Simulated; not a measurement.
# Ge3P3Dy3, a composed functional: a self-consistent calculation at fixed positions

Program: an electronic-structure code (development build), plane waves with its own PAW datasets. The cell is a known structure type with other elements put in, then strained and with its atoms displaced. It was generated, and needn't be a real material.

## Input

Lengths are in Å, energies in eV and positions fractional. Keys for the starting density, mixing and convergence are left out.

```yaml
crystal:
  lattice:
    - [7.467457, 0.000453, 0.000202]
    - [-3.733336, 6.467683, -0.00028]
    - [0.000105, -0.000107, 3.880188]
  atoms:
    - { symbol: Ge, position: [0.306371, 0.041488, 0.01733] }
    - { symbol: Ge, position: [0.851495, 0.815764, 0.006214] }
    - { symbol: Ge, position: [0.94025, 0.231077, 0.99819] }
    - { symbol: P, position: [0.936811, 0.914169, 0.461185] }
    - { symbol: P, position: [0.329964, 0.680725, 0.028598] }
    - { symbol: P, position: [0.662752, 0.309951, 0.092662] }
    - { symbol: Dy, position: [0.566297, 0.962288, 0.433032] }
    - { symbol: Dy, position: [0.461221, 0.378631, 0.504253] }
    - { symbol: Dy, position: [0.957704, 0.610778, 0.459716] }
kpoints:
  mp_grid: { grid: [3, 3, 5], shift: [0.0, 0.0, 0.5] }
magnetization:
  spin_polarized: false
scf:
  occupations: { method: fermi_dirac }
  lower_state_search: "off"
hamiltonian:
  pseudopotentials: { kind: paw }
  xc: { exchange: { rpbe: 0.84, rpw86: 0.16 }, correlation: lyp }
basis:
  ecutwfc: 420
```

## Result

- Free energy: -47036.4436 eV per cell, -5226.2715 eV per atom (its zero depends on the PAW datasets)
- Energy extrapolated to zero smearing: -47035.6249 eV per cell
- Valence electrons: 117
- k-points at the start of the run: 23
- Spin: not polarised

Electrons near each atom are the smooth valence density's integral over a sphere (radii in Å: Ge 1.40, P 1.39, Dy 1.40). The spheres may overlap, only waves up to 11 Å⁻¹ are summed, and the values aren't ionic charges.

| Atom | Electrons |
|---|---|
| Ge 1 | 13.03 |
| Ge 2 | 13.78 |
| Ge 3 | 12.80 |
| P 4 | 5.51 |
| P 5 | 4.46 |
| P 6 | 5.00 |
| Dy 7 | 18.12 |
| Dy 8 | 18.06 |
| Dy 9 | 18.22 |

Long-wave Fourier components of the smooth valence density, as its integral over the cell times exp(-iG·r), in electrons:

| h k l | d, Å | Re | Im |
|---|---|---|---|
| 0 1 0 | 6.468 | 10.0 | 1.05 |
| 1 0 0 | 6.468 | -1.68 | 11.9 |
| 1 -1 0 | 6.467 | -1.78 | -16.3 |
| 0 0 1 | 3.880 | -7.38 | -13.7 |
| 1 1 0 | 3.734 | -19.4 | 14.4 |
| 1 -2 0 | 3.734 | -14.0 | 15.1 |
| 2 -1 0 | 3.734 | -11.7 | -1.21 |
| 0 1 -1 | 3.327 | 16.0 | -2.11 |
| 1 0 1 | 3.327 | 23.3 | -1.87 |
| 1 -1 1 | 3.327 | 6.11 | 15.0 |
| 1 0 -1 | 3.327 | 16.3 | -6.08 |
| 0 1 1 | 3.327 | 22.9 | -10.3 |
| 1 -1 -1 | 3.327 | 8.87 | 1.28 |
| 0 2 0 | 3.234 | 4.86 | 7.97 |

This state isn't known to be the ground state.
